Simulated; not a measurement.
# Mo6Cl2, r2SCAN: a self-consistent calculation at fixed positions

Program: an electronic-structure code (development build), plane waves with its own PAW datasets. The cell is a known structure type with other elements put in, at an estimated volume. It was generated, and needn't be a real material.

## Input

Lengths are in Å, energies in eV and positions fractional. Keys for the starting density, mixing and convergence are left out.

```yaml
crystal:
  lattice:
    - [5.1975103, 0.0, 0.0]
    - [0.0, 5.1975103, 0.0]
    - [0.0, 0.0, 5.1975103]
  atoms:
    - { symbol: Mo, position: [0.25, 0.0, 0.5] }
    - { symbol: Mo, position: [0.5, 0.75, 0.0] }
    - { symbol: Mo, position: [0.75, 0.0, 0.5] }
    - { symbol: Mo, position: [0.5, 0.25, 0.0] }
    - { symbol: Mo, position: [0.0, 0.5, 0.75] }
    - { symbol: Mo, position: [0.0, 0.5, 0.25] }
    - { symbol: Cl, position: [0.0, 0.0, 0.0] }
    - { symbol: Cl, position: [0.5, 0.5, 0.5] }
kpoints:
  mp_grid: { grid: [4, 4, 4], shift: [0.0, 0.0, 0.0] }
magnetization:
  spin_polarized: false
scf:
  occupations: { method: fermi_dirac, width: 0.145 }
  lower_state_search: "off"
hamiltonian:
  pseudopotentials: { kind: paw }
  xc: r2scan
basis:
  ecutwfc: 500
```

## Result

- Free energy: -31964.1058 eV per cell, -3995.5132 eV per atom (its zero depends on the PAW datasets)
- Energy extrapolated to zero smearing: -31963.7396 eV per cell
- Valence electrons: 98
- k-points at the start of the run: 10
- Spin: not polarised

Electrons near each atom are the smooth valence density's integral over a sphere (radii in Å: Mo 1.40, Cl 1.28). The spheres may overlap, only waves up to 11 Å⁻¹ are summed, and the values aren't ionic charges.

| Atom | Electrons |
|---|---|
| Mo 1 | 12.53 |
| Mo 2 | 12.53 |
| Mo 3 | 12.53 |
| Mo 4 | 12.53 |
| Mo 5 | 12.53 |
| Mo 6 | 12.53 |
| Cl 7 | 6.25 |
| Cl 8 | 6.25 |

Long-wave Fourier components of the smooth valence density, as its integral over the cell times exp(-iG·r), in electrons:

| h k l | d, Å | Re | Im |
|---|---|---|---|
| 0 1 1 | 3.675 | -9.96 | 0.00 |
| 0 1 -1 | 3.675 | -9.96 | 0.00 |
| 1 0 1 | 3.675 | -9.96 | 0.00 |
| 1 0 -1 | 3.675 | -9.96 | 0.00 |
| 1 1 0 | 3.675 | -9.96 | 0.00 |
| 1 -1 0 | 3.675 | -9.96 | 0.00 |
| 0 0 2 | 2.599 | 18.7 | 0.00 |
| 0 2 0 | 2.599 | 18.7 | 0.00 |
| 2 0 0 | 2.599 | 18.7 | 0.00 |
| 0 1 2 | 2.324 | 22.1 | 0.00 |
| 0 1 -2 | 2.324 | 22.1 | 0.00 |
| 0 2 1 | 2.324 | -22.1 | 0.00 |
| 0 2 -1 | 2.324 | -22.1 | 0.00 |
| 1 0 2 | 2.324 | -22.1 | 0.00 |

This state isn't known to be the ground state.
